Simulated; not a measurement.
# Cs2I6Au2, r2SCAN: a self-consistent calculation at fixed positions

Program: an electronic-structure code (development build), plane waves with its own PAW datasets. The cell is a known structure type with other elements put in, then strained and with its atoms displaced. It was generated, and needn't be a real material.

## Input

Lengths are in Å, energies in eV and positions fractional. Keys for the starting density, mixing and convergence are left out.

```yaml
crystal:
  lattice:
    - [8.052047, 0.013912, -0.061839]
    - [-4.013975, 6.89552, 0.076617]
    - [-0.052537, 0.044829, 6.791266]
  atoms:
    - { symbol: Cs, position: [0.364828, 0.667399, 0.725318] }
    - { symbol: Cs, position: [0.647042, 0.316642, 0.260087] }
    - { symbol: I, position: [0.178482, 0.847997, 0.258035] }
    - { symbol: I, position: [0.351866, 0.210051, 0.752086] }
    - { symbol: I, position: [0.157043, 0.309486, 0.25281] }
    - { symbol: I, position: [0.856628, 0.153403, 0.728473] }
    - { symbol: I, position: [0.681204, 0.857203, 0.264746] }
    - { symbol: I, position: [0.834216, 0.663508, 0.746755] }
    - { symbol: Au, position: [0.996581, 0.028497, 0.995484] }
    - { symbol: Au, position: [0.977989, 0.988811, 0.534699] }
kpoints:
  mp_grid: { grid: [3, 3, 3], shift: [0.5, 0.5, 0.0] }
magnetization:
  spin_polarized: false
scf:
  occupations: { method: fermi_dirac, width: 0.014 }
  lower_state_search: "off"
hamiltonian:
  pseudopotentials: { kind: paw }
  xc: r2scan
basis:
  ecutwfc: 500
```

## Result

- Free energy: -82872.0453 eV per cell, -8287.2045 eV per atom (its zero depends on the PAW datasets)
- Energy extrapolated to zero smearing: -82872.0438 eV per cell
- Valence electrons: 158
- k-points at the start of the run: 14
- Spin: not polarised

Electrons near each atom are the smooth valence density's integral over a sphere (radii in Å: Cs 1.40, I 1.40, Au 1.40). The spheres may overlap, only waves up to 11 Å⁻¹ are summed, and the values aren't ionic charges.

| Atom | Electrons |
|---|---|
| Cs 1 | 6.68 |
| Cs 2 | 6.68 |
| I 3 | 15.08 |
| I 4 | 15.11 |
| I 5 | 15.16 |
| I 6 | 15.32 |
| I 7 | 15.15 |
| I 8 | 15.12 |
| Au 9 | 17.89 |
| Au 10 | 18.00 |

Long-wave Fourier components of the smooth valence density, as the integral over the cell of the density times exp(-iG·r), in electrons:

| h k l | d, Å | Re | Im |
|---|---|---|---|
| 1 0 0 | 6.966 | 41.9 | 3.25 |
| 1 -1 0 | 6.944 | 48.9 | 7.12 |
| 0 1 0 | 6.902 | 44.9 | -6.20 |
| 0 0 1 | 6.790 | -5.68 | 3.95 |
| 1 -1 -1 | 4.904 | -9.87 | -9.45 |
| 1 0 -1 | 4.879 | 14.6 | -6.37 |
| 0 1 1 | 4.873 | 10.4 | -8.54 |
| 1 0 1 | 4.846 | -14.5 | -0.72 |
| 0 1 -1 | 4.809 | -12.8 | -0.48 |
| 1 -1 1 | 4.807 | 11.4 | 7.75 |
| 2 -1 0 | 4.026 | 12.6 | 9.46 |
| 1 1 0 | 4.001 | 13.3 | 2.95 |
| 1 -2 0 | 3.989 | 11.3 | 17.7 |
| 2 -1 -1 | 3.486 | 3.28 | -3.86 |

This state isn't known to be the ground state.
